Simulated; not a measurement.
# BaO10P4, PBE: a self-consistent calculation at fixed positions

Program: an electronic-structure code (development build), plane waves with its own PAW datasets. The system is an isolated atom, molecule or cluster in a periodic box.

## Input

Lengths are in Å, energies in eV and positions fractional. Keys for the starting density, mixing and convergence are left out.

```yaml
crystal:
  lattice:
    - [13.942824, 0.0, 0.0]
    - [0.0, 13.993093, 0.0]
    - [0.0, 0.0, 13.793989]
  atoms:
    - { symbol: Ba, position: [0.504144765, 0.501043288, 0.498682546] }
    - { symbol: O, position: [0.307244453, 0.545412564, 0.479372848] }
    - { symbol: P, position: [0.477728816, 0.337561013, 0.310559576] }
    - { symbol: P, position: [0.440482599, 0.31435832, 0.666854342] }
    - { symbol: O, position: [0.405327028, 0.349376474, 0.384100396] }
    - { symbol: O, position: [0.52146419, 0.306140717, 0.586800148] }
    - { symbol: O, position: [0.554095312, 0.406851118, 0.329873738] }
    - { symbol: O, position: [0.395592329, 0.418790539, 0.653825527] }
    - { symbol: P, position: [0.559806833, 0.683871624, 0.335419566] }
    - { symbol: P, position: [0.519085182, 0.664925931, 0.689440424] }
    - { symbol: O, position: [0.485714433, 0.693859283, 0.418699269] }
    - { symbol: O, position: [0.59168367, 0.65981268, 0.614118675] }
    - { symbol: O, position: [0.444982204, 0.595244469, 0.667715541] }
    - { symbol: O, position: [0.596749718, 0.583384841, 0.342300752] }
    - { symbol: O, position: [0.692755547, 0.457763148, 0.519321915] }
kpoints:
  mp_grid: { grid: [1, 1, 1], shift: [0.0, 0.0, 0.0] }
magnetization:
  spin_polarized: false
scf:
  occupations: { method: fermi_dirac }
  lower_state_search: "off"
hamiltonian:
  pseudopotentials: { kind: paw }
  xc: pbe
basis:
  ecutwfc: 420
```

## Result

- Free energy: -14631.4622 eV per cell, -975.4308 eV per atom (its zero depends on the PAW datasets)
- Energy extrapolated to zero smearing: -14630.9542 eV per cell
- Valence electrons: 90
- k-points at the start of the run: 1
- Spin: not polarised

Electrons near each atom are the smooth valence density's integral over a sphere (radii in Å: Ba 1.40, O 0.95, P 1.39). The spheres may overlap, only waves up to 11 Å⁻¹ are summed, and the values aren't ionic charges.

| Atom | Electrons |
|---|---|
| Ba 1 | 7.32 |
| O 2 | 5.12 |
| P 3 | 7.65 |
| P 4 | 6.17 |
| O 5 | 5.85 |
| O 6 | 5.65 |
| O 7 | 5.83 |
| O 8 | 5.63 |
| P 9 | 6.83 |
| P 10 | 7.65 |
| O 11 | 5.70 |
| O 12 | 5.83 |
| O 13 | 5.84 |
| O 14 | 5.77 |
| O 15 | 5.14 |

Long-wave Fourier components of the smooth valence density, as its integral over the cell times exp(-iG·r), in electrons:

| h k l | d, Å | Re | Im |
|---|---|---|---|
| 0 1 0 | 13.993 | -60.4 | 0.52 |
| 1 0 0 | 13.943 | -73.7 | 0.07 |
| 0 0 1 | 13.794 | -61.2 | -0.09 |
| 1 1 0 | 9.877 | 41.2 | -0.43 |
| 1 -1 0 | 9.877 | 53.5 | 0.69 |
| 0 1 1 | 9.823 | 41.0 | -0.10 |
| 0 1 -1 | 9.823 | 43.9 | -1.01 |
| 1 0 1 | 9.806 | 53.0 | 0.00 |
| 1 0 -1 | 9.806 | 43.7 | -0.30 |
| 1 1 1 | 8.030 | -32.1 | 0.19 |
| 1 1 -1 | 8.030 | -26.2 | 0.84 |
| 1 -1 1 | 8.030 | -40.4 | -1.22 |
| 1 -1 -1 | 8.030 | -28.1 | 0.05 |
| 0 2 0 | 6.997 | 5.82 | -0.16 |

This state isn't known to be the ground state.
